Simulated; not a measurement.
# HoTe, PBE: a self-consistent calculation at fixed positions

Program: an electronic-structure code (development build), plane waves with its own PAW datasets. The cell is a known structure type with other elements put in, then strained and with its atoms displaced. It was generated, and needn't be a real material.

## Input

Lengths are in Å, energies in eV and positions fractional. Keys for the starting density, mixing and convergence are left out.

```yaml
crystal:
  lattice:
    - [3.852122, 0.18008, 0.075313]
    - [0.18008, 3.773134, -0.049912]
    - [0.075313, -0.049912, 3.831272]
  atoms:
    - { symbol: Ho, position: [0.046695, 0.965584, 0.007449] }
    - { symbol: Te, position: [0.411645, 0.492537, 0.5046] }
kpoints:
  mp_grid: { grid: [5, 5, 5], shift: [0.5, 0.5, 0.5] }
magnetization:
  spin_polarized: false
scf:
  occupations: { method: fermi_dirac }
  lower_state_search: "off"
hamiltonian:
  pseudopotentials: { kind: paw }
  xc: pbe
basis:
  ecutwfc: 420
```

## Result

- Free energy: -18299.2793 eV per cell, -9149.6397 eV per atom (its zero depends on the PAW datasets)
- Energy extrapolated to zero smearing: -18298.9324 eV per cell
- Valence electrons: 37
- k-points at the start of the run: 63
- Spin: not polarised

Electrons near each atom are the smooth valence density's integral over a sphere (radii in Å: Ho 1.40, Te 1.40). The spheres may overlap, only waves up to 11 Å⁻¹ are summed, and the values aren't ionic charges.

| Atom | Electrons |
|---|---|
| Ho 1 | 19.02 |
| Te 2 | 14.30 |

Long-wave Fourier components of the smooth valence density, as its integral over the cell times exp(-iG·r), in electrons:

| h k l | d, Å | Re | Im |
|---|---|---|---|
| 1 0 0 | 3.837 | 5.35 | -10.6 |
| 0 0 1 | 3.828 | 4.26 | -0.40 |
| 0 1 0 | 3.760 | 3.92 | 2.82 |
| 1 1 0 | 2.823 | 20.4 | 4.03 |
| 1 0 1 | 2.767 | 19.7 | 0.07 |
| 0 1 -1 | 2.722 | 20.8 | 3.95 |
| 1 0 -1 | 2.656 | 19.1 | 1.56 |
| 0 1 1 | 2.644 | 20.5 | 2.23 |
| 1 -1 0 | 2.566 | 17.6 | -2.00 |
| 1 1 1 | 2.281 | 4.98 | -5.15 |
| 1 1 -1 | 2.263 | 5.25 | -4.42 |
| 1 -1 1 | 2.180 | 3.04 | -8.57 |
| 1 -1 -1 | 2.086 | 3.62 | -7.64 |
| 2 0 0 | 1.918 | 9.95 | 0.03 |

This state isn't known to be the ground state.
